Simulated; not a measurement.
# InCl6Rb2, r2SCAN: a self-consistent calculation at fixed positions

Program: an electronic-structure code (development build), plane waves with its own PAW datasets. The cell is a known structure type with other elements put in, then strained and with its atoms displaced. It was generated, and needn't be a real material.

## Input

Lengths are in Å, energies in eV and positions fractional. Keys for the starting density, mixing and convergence are left out.

```yaml
crystal:
  lattice:
    - [-0.068857, 4.977118, 5.061827]
    - [4.962764, -0.07029, 5.06326]
    - [5.016473, 5.032261, -0.124]
  atoms:
    - { symbol: In, position: [0.014493, 0.998378, 0.996613] }
    - { symbol: Cl, position: [0.78612, 0.212765, 0.212415] }
    - { symbol: Cl, position: [0.192374, 0.78171, 0.221568] }
    - { symbol: Cl, position: [0.201507, 0.787567, 0.787109] }
    - { symbol: Cl, position: [0.802646, 0.205946, 0.779697] }
    - { symbol: Cl, position: [0.212192, 0.205245, 0.783404] }
    - { symbol: Cl, position: [0.784448, 0.788245, 0.224752] }
    - { symbol: Rb, position: [0.250215, 0.255366, 0.248556] }
    - { symbol: Rb, position: [0.752755, 0.749494, 0.745594] }
kpoints:
  mp_grid: { grid: [3, 3, 3], shift: [0.0, 0.0, 0.5] }
magnetization:
  spin_polarized: false
scf:
  occupations: { method: fermi_dirac }
  lower_state_search: "off"
hamiltonian:
  pseudopotentials: { kind: paw }
  xc: r2scan
basis:
  ecutwfc: 500
```

## Result

- Free energy: -18676.1649 eV per cell, -2075.1294 eV per atom (its zero depends on the PAW datasets)
- Energy extrapolated to zero smearing: -18676.0569 eV per cell
- Valence electrons: 73
- k-points at the start of the run: 14
- Spin: not polarised

Electrons near each atom are the smooth valence density's integral over a sphere (radii in Å: In 1.40, Cl 1.28, Rb 1.40). The spheres may overlap, only waves up to 11 Å⁻¹ are summed, and the values aren't ionic charges.

| Atom | Electrons |
|---|---|
| In 1 | 13.14 |
| Cl 2 | 6.39 |
| Cl 3 | 6.50 |
| Cl 4 | 6.44 |
| Cl 5 | 6.39 |
| Cl 6 | 6.49 |
| Cl 7 | 6.33 |
| Rb 8 | 7.44 |
| Rb 9 | 7.44 |

Long-wave Fourier components of the smooth valence density, as its integral over the cell times exp(-iG·r), in electrons:

| h k l | d, Å | Re | Im |
|---|---|---|---|
| 0 0 1 | 5.934 | 17.8 | 0.17 |
| 0 1 0 | 5.851 | 19.1 | 0.28 |
| 1 0 0 | 5.850 | 20.6 | -0.74 |
| 1 1 1 | 5.745 | 20.2 | -0.33 |
| 1 1 0 | 5.122 | 9.59 | 0.20 |
| 1 0 1 | 5.039 | 9.91 | -0.67 |
| 0 1 1 | 5.023 | 9.51 | 0.61 |
| 0 1 -1 | 3.637 | 11.7 | -1.19 |
| 1 0 -1 | 3.631 | 11.6 | -1.69 |
| 1 -1 0 | 3.563 | 12.4 | -1.03 |
| 1 1 2 | 3.551 | 11.6 | -1.06 |
| 2 1 1 | 3.548 | 12.6 | -1.36 |
| 1 2 1 | 3.544 | 11.9 | -0.38 |
| 1 1 -1 | 3.120 | 5.55 | -0.93 |

This state isn't known to be the ground state.
